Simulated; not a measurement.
# AgF5Cs2, PBE: a self-consistent calculation at fixed positions

Program: an electronic-structure code (development build), plane waves with its own PAW datasets. The cell is a crystal's, with a point defect. It was generated, and needn't be a real material.

## Input

Lengths are in Å, energies in eV and positions fractional. Keys for the starting density, mixing and convergence are left out.

```yaml
crystal:
  lattice:
    - [6.134824, 0.08714, -0.020401]
    - [-2.991946, 5.401804, -0.049514]
    - [-0.01605, -0.054245, 4.866725]
  atoms:
    - { symbol: Ag, position: [0.004832, 0.007768, 0.982301] }
    - { symbol: F, position: [0.321429, 0.161094, 0.196828] }
    - { symbol: F, position: [0.86119, 0.144454, 0.212084] }
    - { symbol: F, position: [0.134916, 0.290207, 0.791553] }
    - { symbol: F, position: [0.144993, 0.859433, 0.787613] }
    - { symbol: F, position: [0.7039, 0.84594, 0.795525] }
    - { symbol: Cs, position: [0.333637, 0.671206, 0.295558] }
    - { symbol: Cs, position: [0.661914, 0.343854, 0.713773] }
kpoints:
  mp_grid: { grid: [4, 4, 4], shift: [0.5, 0.5, 0.0] }
magnetization:
  spin_polarized: false
scf:
  occupations: { method: fermi_dirac }
  lower_state_search: "off"
hamiltonian:
  pseudopotentials: { kind: paw }
  xc: pbe
basis:
  ecutwfc: 420
```

## Result

- Free energy: -22973.2697 eV per cell, -2871.6587 eV per atom (its zero depends on the PAW datasets)
- Energy extrapolated to zero smearing: -22973.2280 eV per cell
- Valence electrons: 72
- k-points at the start of the run: 32
- Spin: not polarised

Electrons near each atom are the smooth valence density's integral over a sphere (radii in Å: Ag 1.40, F 0.96, Cs 1.40). The spheres may overlap, only waves up to 11 Å⁻¹ are summed, and the values aren't ionic charges.

| Atom | Electrons |
|---|---|
| Ag 1 | 19.56 |
| F 2 | 6.68 |
| F 3 | 6.72 |
| F 4 | 6.82 |
| F 5 | 6.76 |
| F 6 | 6.73 |
| Cs 7 | 6.70 |
| Cs 8 | 6.70 |

Long-wave Fourier components of the smooth valence density, as its integral over the cell times exp(-iG·r), in electrons:

| h k l | d, Å | Re | Im |
|---|---|---|---|
| 0 1 0 | 5.443 | 23.7 | -7.26 |
| 1 0 0 | 5.408 | 17.8 | -5.42 |
| 1 -1 0 | 5.280 | 19.0 | 5.07 |
| 0 0 1 | 4.866 | 21.4 | 8.25 |
| 0 1 -1 | 3.668 | 24.2 | -2.62 |
| 1 0 -1 | 3.647 | 20.5 | -7.44 |
| 0 1 1 | 3.589 | 12.0 | -2.69 |
| 1 0 1 | 3.588 | 12.2 | 4.37 |
| 1 -1 1 | 3.588 | 21.2 | 6.69 |
| 1 -1 -1 | 3.569 | 12.9 | -4.62 |
| 1 1 0 | 3.162 | 14.6 | -2.96 |
| 1 -2 0 | 3.085 | 14.7 | 2.88 |
| 2 -1 0 | 3.067 | 3.83 | 2.77 |
| 0 2 0 | 2.721 | -1.76 | 2.01 |

This state isn't known to be the ground state.
